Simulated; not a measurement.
# Si2PrPt2F, PBE: a self-consistent calculation at fixed positions

Program: an electronic-structure code (development build), plane waves with its own PAW datasets. The cell is a crystal's, with a point defect. It was generated, and needn't be a real material.

## Input

Lengths are in Å, energies in eV and positions fractional. Keys for the starting density, mixing and convergence are left out.

```yaml
crystal:
  lattice:
    - [-0.005669, 4.43906, 0.070238]
    - [4.425851, -0.005669, 0.039689]
    - [2.164344, 2.135736, -5.065988]
  atoms:
    - { symbol: Si, position: [0.352877, 0.391872, 0.219329] }
    - { symbol: Si, position: [0.647548, 0.585046, 0.732707] }
    - { symbol: Pr, position: [0.971083, 0.993076, 0.009266] }
    - { symbol: Pt, position: [0.776196, 0.28852, 0.471781] }
    - { symbol: Pt, position: [0.253194, 0.745832, 0.493137] }
    - { symbol: F, position: [0.760271, 0.516299, 0.977743] }
kpoints:
  mp_grid: { grid: [5, 5, 4], shift: [0.5, 0.5, 0.0] }
magnetization:
  spin_polarized: false
scf:
  occupations: { method: fermi_dirac }
  lower_state_search: "off"
hamiltonian:
  pseudopotentials: { kind: paw }
  xc: pbe
basis:
  ecutwfc: 420
```

## Result

- Free energy: -34061.4308 eV per cell, -5676.9051 eV per atom (its zero depends on the PAW datasets)
- Energy extrapolated to zero smearing: -34061.1885 eV per cell
- Valence electrons: 64
- k-points at the start of the run: 51
- Spin: not polarised

Electrons near each atom are the smooth valence density's integral over a sphere (radii in Å: Si 1.40, Pr 1.40, Pt 1.40, F 0.96). The spheres may overlap, only waves up to 11 Å⁻¹ are summed, and the values aren't ionic charges.

| Atom | Electrons |
|---|---|
| Si 1 | 3.94 |
| Si 2 | 4.77 |
| Pr 3 | 10.40 |
| Pt 4 | 17.11 |
| Pt 5 | 17.01 |
| F 6 | 6.96 |

Long-wave Fourier components of the smooth valence density, as its integral over the cell times exp(-iG·r), in electrons:

| h k l | d, Å | Re | Im |
|---|---|---|---|
| 0 0 1 | 5.118 | -14.0 | -2.95 |
| 1 0 0 | 4.119 | 7.79 | 7.08 |
| 0 1 0 | 4.089 | -4.84 | 1.09 |
| 0 1 1 | 4.036 | 1.50 | -0.87 |
| 1 0 1 | 4.025 | 4.00 | 6.25 |
| 1 -1 0 | 3.138 | -14.3 | -5.04 |
| 1 1 1 | 3.129 | -14.4 | -1.71 |
| 1 0 -1 | 2.747 | 4.25 | 6.39 |
| 0 1 -1 | 2.726 | 4.56 | 0.77 |
| 1 1 0 | 2.712 | 22.6 | -7.63 |
| 1 -1 -1 | 2.687 | 23.0 | -5.70 |
| 0 1 2 | 2.679 | 0.77 | -0.84 |
| 1 0 2 | 2.664 | 3.12 | 5.12 |
| 1 -1 1 | 2.664 | 24.8 | -2.00 |

This state isn't known to be the ground state.
